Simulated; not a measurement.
# Zr2Cr4, PBE: a self-consistent calculation at fixed positions

Program: an electronic-structure code (development build), plane waves with its own PAW datasets. The cell is strained, with displaced atoms. It was generated, and needn't be a real material.

## Input

Lengths are in Å, energies in eV and positions fractional. Keys for the starting density, mixing and convergence are left out.

```yaml
crystal:
  lattice:
    - [-0.01517, 3.634951, 3.628018]
    - [3.596764, 0.012797, 3.600051]
    - [3.599448, 3.609667, 0.010114]
  atoms:
    - { symbol: Zr, position: [0.008329, 0.009544, 0.999067] }
    - { symbol: Zr, position: [0.253107, 0.279681, 0.245528] }
    - { symbol: Cr, position: [0.629283, 0.629441, 0.635076] }
    - { symbol: Cr, position: [0.119659, 0.669566, 0.603857] }
    - { symbol: Cr, position: [0.618971, 0.615897, 0.139037] }
    - { symbol: Cr, position: [0.618746, 0.131483, 0.623336] }
kpoints:
  mp_grid: { grid: [4, 4, 4], shift: [0.5, 0.5, 0.5] }
magnetization:
  spin_polarized: false
scf:
  occupations: { method: fermi_dirac }
  lower_state_search: "off"
hamiltonian:
  pseudopotentials: { kind: paw }
  xc: pbe
basis:
  ecutwfc: 420
```

## Result

- Free energy: -21878.6597 eV per cell, -3646.4433 eV per atom (its zero depends on the PAW datasets)
- Energy extrapolated to zero smearing: -21878.5794 eV per cell
- Valence electrons: 80
- k-points at the start of the run: 32
- Spin: not polarised

Electrons near each atom are the smooth valence density's integral over a sphere (radii in Å: Zr 1.40, Cr 1.40). The spheres may overlap, only waves up to 11 Å⁻¹ are summed, and the values aren't ionic charges.

| Atom | Electrons |
|---|---|
| Zr 1 | 10.12 |
| Zr 2 | 10.12 |
| Cr 3 | 13.64 |
| Cr 4 | 13.64 |
| Cr 5 | 13.66 |
| Cr 6 | 13.65 |

Long-wave Fourier components of the smooth valence density, as the integral over the cell of the density times exp(-iG·r), in electrons:

| h k l | d, Å | Re | Im |
|---|---|---|---|
| 1 0 0 | 4.195 | -8.08 | 7.21 |
| 1 1 1 | 4.171 | -6.20 | -8.94 |
| 0 0 1 | 4.156 | -8.83 | 6.43 |
| 0 1 0 | 4.152 | -7.34 | 8.75 |
| 1 0 1 | 3.616 | -1.66 | -0.50 |
| 1 1 0 | 3.609 | 3.14 | 0.41 |
| 0 1 1 | 3.606 | -1.79 | 0.90 |
| 2 1 1 | 2.568 | 9.56 | 0.95 |
| 1 -1 0 | 2.558 | 9.93 | -2.53 |
| 1 0 -1 | 2.557 | 9.65 | -0.21 |
| 1 1 2 | 2.549 | 9.61 | 1.33 |
| 1 2 1 | 2.544 | 8.56 | -3.64 |
| 0 1 -1 | 2.541 | 8.75 | -5.13 |
| 2 0 1 | 2.189 | 12.8 | 14.3 |

This state isn't known to be the ground state. Spin polarisation was switched off, and a magnetic state may lie much lower.
